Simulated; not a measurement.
# CrNaS2, r2SCAN: a self-consistent calculation at fixed positions

Program: an electronic-structure code (development build), plane waves with its own PAW datasets. The cell is strained, with displaced atoms. It was generated, and needn't be a real material.

## Input

Lengths are in Å, energies in eV and positions fractional. Keys for the starting density, mixing and convergence are left out.

```yaml
crystal:
  lattice:
    - [-0.006733, -1.828239, 2.999797]
    - [0.897796, -3.390863, 0.012408]
    - [6.829484, 0.010657, -0.008857]
  atoms:
    - { symbol: Cr, position: [0.025785, 0.984612, 0.054003] }
    - { symbol: Na, position: [0.570364, 0.996045, 0.489409] }
    - { symbol: S, position: [0.273968, 0.493351, 0.759917] }
    - { symbol: S, position: [0.668226, 0.545195, 0.212468] }
kpoints:
  mp_grid: { grid: [6, 6, 3], shift: [0.0, 0.5, 0.0] }
magnetization:
  spin_polarized: true
  magnetic_field: 5.69
scf:
  occupations: { method: fermi_dirac }
hamiltonian:
  pseudopotentials: { kind: paw }
  xc: r2scan
basis:
  ecutwfc: 500
```

## Result

- Free energy: -6686.0396 eV per cell, -1671.5099 eV per atom (its zero depends on the PAW datasets)
- Energy extrapolated to zero smearing: -6686.0298 eV per cell
- Valence electrons: 35
- k-points at the start of the run: 54
- Spin: collinear
- Total spin moment of the cell: about 3.0 μB

Electrons near each atom are the smooth valence density's integral over a sphere (radii in Å: Cr 1.40, Na 1.40, S 1.32). The spheres may overlap, only waves up to 11 Å⁻¹ are summed, and the values aren't ionic charges. The spin moments are the program's own, from other spheres that don't overlap.

| Atom | Electrons | Spin moment, μB |
|---|---|---|
| Cr 1 | 13.41 | 2.57 |
| Na 2 | 8.49 | 0.00 |
| S 3 | 5.26 | -0.12 |
| S 4 | 5.74 | -0.03 |

Long-wave Fourier components of the smooth valence density, as the integral over the cell of the density times exp(-iG·r), in electrons:

| h k l | d, Å | Re | Im |
|---|---|---|---|
| 0 0 1 | 6.521 | 5.17 | -4.48 |
| 0 0 2 | 3.260 | 8.62 | -6.28 |
| 1 1 0 | 3.011 | 4.16 | 2.11 |
| 1 0 0 | 2.992 | 1.43 | 1.09 |
| 0 1 1 | 2.992 | 2.50 | -2.79 |
| 1 1 1 | 2.905 | 9.82 | -6.64 |
| 1 0 -1 | 2.900 | 9.81 | -2.11 |
| 0 1 0 | 2.890 | 10.7 | 1.67 |
| 1 1 -1 | 2.590 | 17.5 | -0.69 |
| 0 1 2 | 2.576 | 16.9 | -3.46 |
| 1 0 1 | 2.570 | 16.3 | -5.39 |
| 1 0 -2 | 2.403 | 1.98 | 7.15 |
| 1 1 2 | 2.399 | -1.41 | -4.02 |
| 0 1 -1 | 2.392 | 0.19 | 3.77 |

This state isn't known to be the ground state.
